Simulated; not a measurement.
# GeMnNi2, PBE: a self-consistent calculation at fixed positions

Program: an electronic-structure code (development build), plane waves with its own PAW datasets. The cell is a known structure type with other elements put in, at an estimated volume, with no exact symmetry. It was generated, and needn't be a real material.

## Input

Lengths are in Å, energies in eV and positions fractional. Keys for the starting density, mixing and convergence are left out.

```yaml
crystal:
  lattice:
    - [0.088338, 3.001586, 2.946303]
    - [2.982212, 0.029298, 3.005342]
    - [2.994542, 3.072955, 0.016968]
  atoms:
    - { symbol: Ge, position: [0.487053, 0.511328, 0.510914] }
    - { symbol: Mn, position: [0.001172, 0.038191, 0.983925], spin: 2.79, spin_axis: [-0.48753, -0.86637, 0.10829] }
    - { symbol: Ni, position: [0.241421, 0.240072, 0.249431], spin: 1.24, spin_axis: [-0.80685, 0.39966, -0.43505] }
    - { symbol: Ni, position: [0.750282, 0.72823, 0.761093], spin: 1.24, spin_axis: [0.48753, 0.86637, -0.10829] }
kpoints:
  mp_grid: { grid: [5, 5, 5], shift: [0.0, 0.5, 0.0] }
magnetization:
  noncollinear: true
  spin_orbit: false
scf:
  occupations: { method: fermi_dirac, width: 0.0289 }
hamiltonian:
  pseudopotentials: { kind: paw }
  xc: pbe
basis:
  ecutwfc: 420
```

## Result

The moments were held by a constraint that the input above leaves out: spin_locking {"lock_directions": true}.

- Free energy: -19873.7861 eV per cell, -4968.4465 eV per atom (its zero depends on the PAW datasets)
- Energy extrapolated to zero smearing: -19873.7825 eV per cell
- Valence electrons: 65
- k-points at the start of the run: 63
- Spin: spinor wavefunctions
- Total spin moment of the cell: about (-1.8, -3.1, 0.4) μB

Electrons near each atom are the smooth valence density's integral over a sphere (radii in Å: Ge 1.40, Mn 1.40, Ni 1.38). The spheres may overlap, only waves up to 11 Å⁻¹ are summed, and the values aren't ionic charges. The spin moments are the program's own, under a smooth weight round each atom that overlaps its neighbours', so an atom can show some of a neighbour's spin and they needn't add up to the total.

| Atom | Electrons | Spin moment (x, y, z), μB |
|---|---|---|
| Ge 1 | 13.17 | 0.01, 0.02, 0.00 |
| Mn 2 | 14.43 | -1.61, -2.87, 0.36 |
| Ni 3 | 17.80 | -0.02, -0.04, 0.00 |
| Ni 4 | 17.81 | -0.02, -0.04, 0.01 |

Long-wave Fourier components of the smooth valence density, as the integral over the cell of the density times exp(-iG·r), in electrons:

| h k l | d, Å | Re | Im |
|---|---|---|---|
| 1 1 1 | 3.490 | -0.07 | -1.12 |
| 0 0 1 | 3.462 | 1.86 | 1.82 |
| 0 1 0 | 3.445 | -0.55 | -2.05 |
| 1 0 0 | 3.354 | 1.64 | -0.90 |
| 1 0 1 | 3.021 | -7.25 | 1.30 |
| 1 1 0 | 2.966 | -7.34 | -5.88 |
| 0 1 1 | 2.942 | -7.36 | -4.59 |
| 1 1 2 | 2.145 | 37.7 | -0.02 |
| 0 1 -1 | 2.132 | 37.0 | 0.23 |
| 1 2 1 | 2.117 | 36.4 | 0.23 |
| 2 1 1 | 2.101 | 36.9 | 1.55 |
| 1 -1 0 | 2.073 | 36.4 | 1.34 |
| 1 0 -1 | 2.062 | 36.5 | 1.54 |
| 1 0 2 | 1.835 | -2.01 | 1.78 |
